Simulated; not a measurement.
# Hf4O8, PBE: a self-consistent calculation at fixed positions

Program: an electronic-structure code (development build), plane waves with its own PAW datasets. The cell is a slab in vacuum. It was generated, and needn't be a real material.

## Input

Lengths are in Å, energies in eV and positions fractional. Keys for the starting density, mixing and convergence are left out.

```yaml
crystal:
  lattice:
    - [5.251307, 0.0, 0.0]
    - [-0.864406, 5.217618, 0.0]
    - [0.0, 0.0, 16.915568]
  atoms:
    - { symbol: Hf, position: [0.250036, 0.304835, 0.289273] }
    - { symbol: Hf, position: [0.324458, 0.723413, 0.13559] }
    - { symbol: Hf, position: [0.791634, 0.736064, 0.274362] }
    - { symbol: Hf, position: [0.719415, 0.284444, 0.108488] }
    - { symbol: O, position: [0.338878, 0.07655, 0.076988] }
    - { symbol: O, position: [0.185421, 0.951154, 0.232115] }
    - { symbol: O, position: [0.701408, 0.935653, 0.179608] }
    - { symbol: O, position: [0.842802, 0.084115, 0.019801] }
    - { symbol: O, position: [0.517737, 0.460443, 0.201466] }
    - { symbol: O, position: [0.991301, 0.562972, 0.041325] }
    - { symbol: O, position: [0.521523, 0.538485, 0.049676] }
    - { symbol: O, position: [0.021078, 0.452513, 0.206527] }
kpoints:
  mp_grid: { grid: [4, 4, 1], shift: [0.5, 0.5, 0.0] }
magnetization:
  spin_polarized: false
scf:
  occupations: { method: fermi_dirac }
  lower_state_search: "off"
hamiltonian:
  pseudopotentials: { kind: paw }
  xc: pbe
basis:
  ecutwfc: 420
```

## Result

- Free energy: -67426.1795 eV per cell, -5618.8483 eV per atom (its zero depends on the PAW datasets)
- Energy extrapolated to zero smearing: -67426.0037 eV per cell
- Valence electrons: 152
- k-points at the start of the run: 8
- Spin: not polarised

Electrons near each atom are the smooth valence density's integral over a sphere (radii in Å: Hf 1.40, O 0.95). The spheres may overlap, only waves up to 11 Å⁻¹ are summed, and the values aren't ionic charges.

| Atom | Electrons |
|---|---|
| Hf 1 | 23.91 |
| Hf 2 | 24.06 |
| Hf 3 | 23.83 |
| Hf 4 | 24.28 |
| O 5 | 5.53 |
| O 6 | 5.65 |
| O 7 | 5.71 |
| O 8 | 5.34 |
| O 9 | 5.77 |
| O 10 | 5.35 |
| O 11 | 5.52 |
| O 12 | 5.70 |

Long-wave Fourier components of the smooth valence density, as its integral over the cell times exp(-iG·r), in electrons:

| h k l | d, Å | Re | Im |
|---|---|---|---|
| 0 0 1 | 16.916 | 56.0 | -115 |
| 0 0 2 | 8.458 | -42.9 | -53.6 |
| 0 0 3 | 5.638 | -6.56 | 2.38 |
| 0 1 0 | 5.218 | -18.8 | 0.38 |
| 1 0 0 | 5.181 | -7.95 | 2.33 |
| 0 1 1 | 4.986 | -0.57 | 13.0 |
| 0 1 -1 | 4.986 | -9.48 | -17.2 |
| 1 0 1 | 4.954 | -13.7 | 13.9 |
| 1 0 -1 | 4.954 | -7.56 | 3.70 |
| 0 1 2 | 4.441 | 9.66 | -6.18 |
| 0 1 -2 | 4.441 | 3.79 | -16.0 |
| 1 0 2 | 4.418 | 1.63 | 28.0 |
| 1 0 -2 | 4.418 | -10.4 | -7.97 |
| 0 0 4 | 4.229 | 4.44 | -31.4 |

This state isn't known to be the ground state.
